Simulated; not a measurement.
# Br4, r2SCAN: a self-consistent calculation at fixed positions

Program: an electronic-structure code (development build), plane waves with its own PAW datasets. The cell matches entry 9013118 of the Crystallography Open Database, at 0.973 times its volume per atom.

## Input

Lengths are in Å, energies in eV and positions fractional. Keys for the starting density, mixing and convergence are left out.

```yaml
crystal:
  lattice:
    - [3.297818, 2.256162, 0.0]
    - [3.297818, -2.256162, 0.0]
    - [0.0, 0.0, -8.626931]
  atoms:
    - { symbol: Br, position: [0.1361, 0.8639, 0.8895] }
    - { symbol: Br, position: [0.3639, 0.6361, 0.3895] }
    - { symbol: Br, position: [0.8639, 0.1361, 0.1105] }
    - { symbol: Br, position: [0.6361, 0.3639, 0.6105] }
kpoints:
  mp_grid: { grid: [5, 5, 2], shift: [0.5, 0.5, 0.0] }
magnetization:
  spin_polarized: false
scf:
  occupations: { method: methfessel_paxton, width: 0.1774 }
  lower_state_search: "off"
hamiltonian:
  pseudopotentials: { kind: paw }
  xc: r2scan
basis:
  ecutwfc: 500
```

## Result

- Free energy: -11171.3386 eV per cell, -2792.8346 eV per atom (its zero depends on the PAW datasets)
- Energy extrapolated to zero smearing: -11171.3386 eV per cell
- Valence electrons: 28
- k-points at the start of the run: 18
- Spin: not polarised

Electrons near each atom are the smooth valence density's integral over a sphere (radii in Å: Br 1.40). The spheres may overlap, only waves up to 11 Å⁻¹ are summed, and the values aren't ionic charges.

| Atom | Electrons |
|---|---|
| Br 1 | 6.04 |
| Br 2 | 6.04 |
| Br 3 | 6.04 |
| Br 4 | 6.04 |

Long-wave Fourier components of the smooth valence density, as its integral over the cell times exp(-iG·r), in electrons:

| h k l | d, Å | Re | Im |
|---|---|---|---|
| 0 0 2 | 4.314 | 3.30 | 0.00 |
| 0 1 1 | 3.419 | 6.82 | 0.00 |
| 0 1 -1 | 3.419 | 6.82 | 0.00 |
| 1 0 1 | 3.419 | 6.82 | 0.00 |
| 1 0 -1 | 3.419 | 6.82 | 0.00 |
| 1 1 0 | 3.298 | 12.6 | 0.00 |
| 0 1 2 | 2.819 | -7.39 | 0.00 |
| 0 1 -2 | 2.819 | 7.39 | 0.00 |
| 1 0 2 | 2.819 | 7.39 | 0.00 |
| 1 0 -2 | 2.819 | -7.39 | 0.00 |
| 1 1 2 | 2.620 | 1.60 | 0.00 |
| 1 1 -2 | 2.620 | 1.60 | 0.00 |
| 0 1 3 | 2.276 | -2.19 | 0.00 |
| 0 1 -3 | 2.276 | -2.19 | 0.00 |

This state isn't known to be the ground state.
